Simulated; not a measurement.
# Tb2Ge2S8K2, PBE: a self-consistent calculation at fixed positions

Program: an electronic-structure code (development build), plane waves with its own PAW datasets. The cell matches entry 8102887 of the Crystallography Open Database, at 1.012 times its volume per atom.

## Input

Lengths are in Å, energies in eV and positions fractional. Keys for the starting density, mixing and convergence are left out.

```yaml
crystal:
  lattice:
    - [6.495986, 0.0, 0.0]
    - [0.0, 6.670658, 0.0]
    - [-2.673794, 0.0, 8.232997]
  atoms:
    - { symbol: Tb, position: [0.22959, 0.13737, 0.55137] }
    - { symbol: Tb, position: [0.77041, 0.63737, 0.44863] }
    - { symbol: Ge, position: [0.2207, 0.6024, 0.32269] }
    - { symbol: Ge, position: [0.7793, 0.1024, 0.67731] }
    - { symbol: S, position: [0.0145, 0.872, 0.2949] }
    - { symbol: S, position: [0.9855, 0.372, 0.7051] }
    - { symbol: S, position: [0.0279, 0.8633, 0.7226] }
    - { symbol: S, position: [0.9721, 0.3633, 0.2774] }
    - { symbol: S, position: [0.5793, 0.101, 0.8377] }
    - { symbol: S, position: [0.4207, 0.601, 0.1623] }
    - { symbol: S, position: [0.5685, 0.0412, 0.4259] }
    - { symbol: S, position: [0.4315, 0.5412, 0.5741] }
    - { symbol: K, position: [0.2665, 0.117, 0.0638] }
    - { symbol: K, position: [0.7335, 0.617, 0.9362] }
kpoints:
  mp_grid: { grid: [3, 3, 3], shift: [0.0, 0.5, 0.0] }
magnetization:
  spin_polarized: false
scf:
  occupations: { method: fermi_dirac }
  lower_state_search: "off"
hamiltonian:
  pseudopotentials: { kind: paw }
  xc: pbe
basis:
  ecutwfc: 420
```

## Result

- Free energy: -38775.8884 eV per cell, -2769.7063 eV per atom (its zero depends on the PAW datasets)
- Energy extrapolated to zero smearing: -38775.0367 eV per cell
- Valence electrons: 132
- k-points at the start of the run: 10
- Spin: not polarised

Electrons near each atom are the smooth valence density's integral over a sphere (radii in Å: Tb 1.40, Ge 1.40, S 1.32, K 1.40). The spheres may overlap, only waves up to 11 Å⁻¹ are summed, and the values aren't ionic charges.

| Atom | Electrons |
|---|---|
| Tb 1 | 16.76 |
| Tb 2 | 16.76 |
| Ge 3 | 13.50 |
| Ge 4 | 13.50 |
| S 5 | 5.39 |
| S 6 | 5.39 |
| S 7 | 5.37 |
| S 8 | 5.37 |
| S 9 | 5.38 |
| S 10 | 5.38 |
| S 11 | 5.38 |
| S 12 | 5.38 |
| K 13 | 7.80 |
| K 14 | 7.80 |

Long-wave Fourier components of the smooth valence density, as its integral over the cell times exp(-iG·r), in electrons:

| h k l | d, Å | Re | Im |
|---|---|---|---|
| 0 0 1 | 8.233 | -38.6 | 0.00 |
| 1 0 0 | 6.178 | 9.08 | 0.00 |
| 1 0 -1 | 5.892 | 10.4 | 0.00 |
| 0 1 1 | 5.183 | 19.8 | 21.7 |
| 0 1 -1 | 5.183 | -19.8 | -21.7 |
| 1 1 0 | 4.533 | -12.5 | -5.53 |
| 1 -1 0 | 4.533 | 12.5 | -5.53 |
| 1 1 -1 | 4.416 | 6.73 | -2.09 |
| 1 -1 -1 | 4.416 | -6.73 | -2.09 |
| 1 0 1 | 4.340 | -24.3 | 0.00 |
| 0 0 2 | 4.117 | 4.75 | 0.00 |
| 1 0 -2 | 4.051 | -0.88 | 0.00 |
| 1 1 1 | 3.638 | 6.88 | 2.19 |
| 1 -1 1 | 3.638 | -6.88 | 2.19 |

This state isn't known to be the ground state.
